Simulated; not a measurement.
# HGeSrAl, BLYP: a self-consistent calculation at fixed positions

Program: an electronic-structure code (development build), plane waves with its own PAW datasets. The cell is a known structure type with other elements put in, at an estimated volume. It was generated, and needn't be a real material.

## Input

Lengths are in Å, energies in eV and positions fractional. Keys for the starting density, mixing and convergence are left out.

```yaml
crystal:
  lattice:
    - [2.088358, 3.617141, 0.0]
    - [-2.088358, 3.617141, 0.0]
    - [0.0, 0.0, 4.933895]
  atoms:
    - { symbol: H, position: [0.6667, 0.6666, 0.9067] }
    - { symbol: Ge, position: [0.3333, 0.3334, 0.4352] }
    - { symbol: Sr, position: [0.0, 0.0, 0.0] }
    - { symbol: Al, position: [0.6667, 0.6666, 0.5567] }
kpoints:
  mp_grid: { grid: [5, 5, 4], shift: [0.0, 0.0, 0.5] }
magnetization:
  spin_polarized: false
scf:
  occupations: { method: fermi_dirac }
  lower_state_search: "off"
hamiltonian:
  pseudopotentials: { kind: paw }
  xc: blyp
basis:
  ecutwfc: 420
```

## Result

- Free energy: -8420.4033 eV per cell, -2105.1008 eV per atom (its zero depends on the PAW datasets)
- Energy extrapolated to zero smearing: -8420.4030 eV per cell
- Valence electrons: 28
- k-points at the start of the run: 30
- Spin: not polarised

Electrons near each atom are the smooth valence density's integral over a sphere (radii in Å: H 0.66, Ge 1.40, Sr 1.40, Al 1.40). The spheres may overlap, only waves up to 11 Å⁻¹ are summed, and the values aren't ionic charges.

| Atom | Electrons |
|---|---|
| H 1 | 0.73 |
| Ge 2 | 13.23 |
| Sr 3 | 8.09 |
| Al 4 | 2.36 |

Long-wave Fourier components of the smooth valence density, as its integral over the cell times exp(-iG·r), in electrons:

| h k l | d, Å | Re | Im |
|---|---|---|---|
| 0 0 1 | 4.934 | -4.77 | -3.72 |
| 0 1 0 | 3.617 | -0.71 | -7.83 |
| 1 0 0 | 3.617 | -0.70 | -7.83 |
| 1 1 0 | 3.617 | -0.70 | 7.83 |
| 0 1 1 | 2.917 | 4.98 | 9.40 |
| 0 1 -1 | 2.917 | 12.6 | 6.18 |
| 1 0 1 | 2.917 | 4.97 | 9.40 |
| 1 0 -1 | 2.917 | 12.6 | 6.19 |
| 1 1 1 | 2.917 | 12.6 | -6.19 |
| 1 1 -1 | 2.917 | 4.97 | -9.40 |
| 0 0 2 | 2.467 | 9.77 | 6.72 |
| 1 2 0 | 2.088 | 10.5 | 0.00 |
| 1 -1 0 | 2.088 | 10.5 | 0.00 |
| 2 1 0 | 2.088 | 10.5 | 0.00 |

This state isn't known to be the ground state.
